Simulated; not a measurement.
# Pd4Si4Fe4, PBE: a self-consistent calculation at fixed positions

Program: an electronic-structure code (development build), plane waves with its own PAW datasets. The cell is a known structure type with other elements put in, then strained and with its atoms displaced. It was generated, and needn't be a real material.

## Input

Lengths are in Å, energies in eV and positions fractional. Keys for the starting density, mixing and convergence are left out.

```yaml
crystal:
  lattice:
    - [6.056472, 0.018288, 0.019575]
    - [0.018288, 6.066448, -0.011797]
    - [0.019575, -0.011797, 6.074199]
  atoms:
    - { symbol: Pd, position: [0.005056, 0.986361, 0.033558] }
    - { symbol: Pd, position: [0.500424, 0.012477, 0.474297] }
    - { symbol: Pd, position: [0.492892, 0.48572, 0.012248] }
    - { symbol: Pd, position: [0.999171, 0.505104, 0.500894] }
    - { symbol: Si, position: [0.363261, 0.395921, 0.3496] }
    - { symbol: Si, position: [0.116184, 0.622958, 0.840332] }
    - { symbol: Si, position: [0.847084, 0.116524, 0.610419] }
    - { symbol: Si, position: [0.626281, 0.879337, 0.115114] }
    - { symbol: Fe, position: [0.646479, 0.581988, 0.619647] }
    - { symbol: Fe, position: [0.884165, 0.370823, 0.127479] }
    - { symbol: Fe, position: [0.154949, 0.864224, 0.390836] }
    - { symbol: Fe, position: [0.401937, 0.137567, 0.866884] }
kpoints:
  mp_grid: { grid: [3, 3, 3], shift: [0.0, 0.5, 0.0] }
magnetization:
  spin_polarized: false
scf:
  occupations: { method: fermi_dirac }
  lower_state_search: "off"
hamiltonian:
  pseudopotentials: { kind: paw }
  xc: pbe
basis:
  ecutwfc: 420
```

## Result

- Free energy: -48346.1277 eV per cell, -4028.8440 eV per atom (its zero depends on the PAW datasets)
- Energy extrapolated to zero smearing: -48345.6334 eV per cell
- Valence electrons: 152
- k-points at the start of the run: 14
- Spin: not polarised

Electrons near each atom are the smooth valence density's integral over a sphere (radii in Å: Pd 1.40, Si 1.40, Fe 1.40). The spheres may overlap, only waves up to 11 Å⁻¹ are summed, and the values aren't ionic charges.

| Atom | Electrons |
|---|---|
| Pd 1 | 17.34 |
| Pd 2 | 17.51 |
| Pd 3 | 17.53 |
| Pd 4 | 17.64 |
| Si 5 | 3.27 |
| Si 6 | 3.12 |
| Si 7 | 3.01 |
| Si 8 | 3.12 |
| Fe 9 | 15.33 |
| Fe 10 | 15.26 |
| Fe 11 | 15.45 |
| Fe 12 | 15.33 |

Long-wave Fourier components of the smooth valence density, as its integral over the cell times exp(-iG·r), in electrons:

| h k l | d, Å | Re | Im |
|---|---|---|---|
| 0 0 1 | 6.074 | -2.38 | -6.00 |
| 0 1 0 | 6.066 | -3.81 | -3.99 |
| 1 0 0 | 6.056 | -1.75 | 0.04 |
| 1 0 1 | 4.303 | -3.62 | -20.3 |
| 0 1 -1 | 4.301 | -0.85 | -17.2 |
| 1 1 0 | 4.299 | 1.53 | -15.9 |
| 0 1 1 | 4.284 | 3.21 | -26.6 |
| 1 0 -1 | 4.275 | 1.39 | 21.4 |
| 1 -1 0 | 4.273 | -6.01 | -29.8 |
| 1 1 1 | 3.512 | 26.3 | -10.9 |
| 1 -1 1 | 3.507 | 39.8 | 17.9 |
| 1 1 -1 | 3.506 | 33.2 | 19.5 |
| 1 -1 -1 | 3.483 | 28.8 | -9.01 |
| 0 0 2 | 3.037 | 46.3 | -3.44 |

This state isn't known to be the ground state.
